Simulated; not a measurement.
# PBa3N8, r2SCAN: a self-consistent calculation at fixed positions

Program: an electronic-structure code (development build), plane waves with its own PAW datasets. The cell is a crystal's, with a point defect. It was generated, and needn't be a real material.

## Input

Lengths are in Å, energies in eV and positions fractional. Keys for the starting density, mixing and convergence are left out.

```yaml
crystal:
  lattice:
    - [5.678351, -0.060354, -0.003878]
    - [-2.891443, 4.948405, 0.007837]
    - [-2.861442, 1.678094, 7.172172]
  atoms:
    - { symbol: P, position: [0.397059, 0.582651, 0.223253] }
    - { symbol: Ba, position: [0.983505, 0.996367, 0.996129] }
    - { symbol: Ba, position: [0.209186, 0.794617, 0.62174] }
    - { symbol: Ba, position: [0.78001, 0.202031, 0.377169] }
    - { symbol: "N", position: [0.325814, 0.665272, 0.008714] }
    - { symbol: "N", position: [0.657419, 0.327253, 0.985966] }
    - { symbol: "N", position: [0.299981, 0.723056, 0.30014] }
    - { symbol: "N", position: [0.275649, 0.258602, 0.28926] }
    - { symbol: "N", position: [0.735985, 0.732855, 0.303078] }
    - { symbol: "N", position: [0.735068, 0.285378, 0.715991] }
    - { symbol: "N", position: [0.246456, 0.272676, 0.691028] }
    - { symbol: "N", position: [0.706233, 0.707337, 0.706616] }
kpoints:
  mp_grid: { grid: [4, 4, 3], shift: [0.5, 0.5, 0.5] }
magnetization:
  spin_polarized: false
scf:
  occupations: { method: gaussian, width: 0.0428 }
  lower_state_search: "off"
hamiltonian:
  pseudopotentials: { kind: paw }
  xc: r2scan
total_charge: -1
basis:
  ecutwfc: 500
```

## Result

- Free energy: -21711.2030 eV per cell, -1809.2669 eV per atom (its zero depends on the PAW datasets)
- Energy extrapolated to zero smearing: -21711.1954 eV per cell
- Valence electrons: 76
- k-points at the start of the run: 24
- Spin: not polarised

Electrons near each atom are the smooth valence density's integral over a sphere (radii in Å: P 1.39, Ba 1.40, N 1.02). The spheres may overlap, only waves up to 11 Å⁻¹ are summed, and the values aren't ionic charges.

| Atom | Electrons |
|---|---|
| P 1 | 8.92 |
| Ba 2 | 7.42 |
| Ba 3 | 7.43 |
| Ba 4 | 7.43 |
| N 5 | 4.96 |
| N 6 | 4.22 |
| N 7 | 5.03 |
| N 8 | 5.03 |
| N 9 | 4.91 |
| N 10 | 4.32 |
| N 11 | 4.31 |
| N 12 | 4.29 |

Long-wave Fourier components of the smooth valence density, as its integral over the cell times exp(-iG·r), in electrons:

| h k l | d, Å | Re | Im |
|---|---|---|---|
| 0 0 1 | 7.168 | -1.58 | -3.76 |
| 1 -1 -1 | 4.838 | -2.95 | 2.45 |
| 0 1 0 | 4.791 | -1.30 | 1.78 |
| 1 0 0 | 4.752 | -1.86 | -1.70 |
| 1 -1 0 | 4.502 | 1.63 | 3.77 |
| 0 1 1 | 4.476 | 2.14 | 1.25 |
| 1 0 -1 | 4.438 | 2.78 | -3.07 |
| 1 -1 -2 | 3.651 | -2.98 | -1.07 |
| 0 1 -1 | 3.624 | -2.87 | -0.91 |
| 1 0 1 | 3.610 | -2.92 | 3.21 |
| 0 0 2 | 3.584 | -8.92 | 0.34 |
| 1 -1 1 | 3.247 | 9.16 | -0.78 |
| 0 1 2 | 3.241 | 8.83 | 0.81 |
| 1 0 -2 | 3.224 | 10.9 | 1.04 |

This state isn't known to be the ground state.
